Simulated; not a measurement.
# Cu2La2Se2O2, PBE: a self-consistent calculation at fixed positions

Program: an electronic-structure code (development build), plane waves with its own PAW datasets. The cell is strained, with displaced atoms. It was generated, and needn't be a real material.

## Input

Lengths are in Å, energies in eV and positions fractional. Keys for the starting density, mixing and convergence are left out.

```yaml
crystal:
  lattice:
    - [4.104741, -0.12797, -0.092513]
    - [-0.12797, 4.07327, -0.093283]
    - [-0.200112, -0.201779, 8.456676]
  atoms:
    - { symbol: Cu, position: [0.255643, 0.747089, 0.497627] }
    - { symbol: Cu, position: [0.754847, 0.27093, 0.491675] }
    - { symbol: La, position: [0.262331, 0.225317, 0.138579] }
    - { symbol: La, position: [0.752138, 0.763547, 0.864064] }
    - { symbol: Se, position: [0.247351, 0.256192, 0.674802] }
    - { symbol: Se, position: [0.763147, 0.740402, 0.322377] }
    - { symbol: O, position: [0.242771, 0.761037, 0.990397] }
    - { symbol: O, position: [0.735286, 0.251071, 0.996438] }
kpoints:
  mp_grid: { grid: [5, 5, 2], shift: [0.0, 0.0, 0.5] }
magnetization:
  spin_polarized: true
scf:
  occupations: { method: fermi_dirac }
hamiltonian:
  pseudopotentials: { kind: paw }
  xc: pbe
basis:
  ecutwfc: 420
```

## Result

- Free energy: -37834.1015 eV per cell, -4729.2627 eV per atom (its zero depends on the PAW datasets)
- Energy extrapolated to zero smearing: -37834.1014 eV per cell
- Valence electrons: 104
- k-points at the start of the run: 25
- Spin: collinear, with every site's spin moment under 0.01 μB

Electrons near each atom are the smooth valence density's integral over a sphere (radii in Å: Cu 1.40, La 1.40, Se 1.40, O 0.95). The spheres may overlap, only waves up to 11 Å⁻¹ are summed, and the values aren't ionic charges.

| Atom | Electrons |
|---|---|
| Cu 1 | 18.52 |
| Cu 2 | 18.52 |
| La 3 | 8.34 |
| La 4 | 8.39 |
| Se 5 | 15.17 |
| Se 6 | 15.20 |
| O 7 | 5.75 |
| O 8 | 5.73 |

Long-wave Fourier components of the smooth valence density, as its integral over the cell times exp(-iG·r), in electrons:

| h k l | d, Å | Re | Im |
|---|---|---|---|
| 0 0 1 | 8.443 | -26.1 | -0.94 |
| 0 0 2 | 4.221 | 25.8 | 2.85 |
| 1 0 0 | 4.095 | 0.54 | -0.03 |
| 0 1 0 | 4.064 | -1.93 | 0.16 |
| 1 0 -1 | 3.757 | -15.4 | 0.69 |
| 0 1 -1 | 3.734 | -8.85 | 0.06 |
| 1 0 1 | 3.616 | 13.5 | -0.05 |
| 0 1 1 | 3.594 | 16.9 | 0.22 |
| 1 0 -2 | 3.013 | 25.4 | -1.18 |
| 0 1 -2 | 3.002 | 23.3 | 0.59 |
| 1 -1 0 | 2.982 | -8.52 | -3.25 |
| 1 0 2 | 2.871 | -25.9 | 0.69 |
| 0 1 2 | 2.858 | -24.7 | -0.61 |
| 0 0 3 | 2.814 | -5.13 | -1.07 |

This state isn't known to be the ground state.
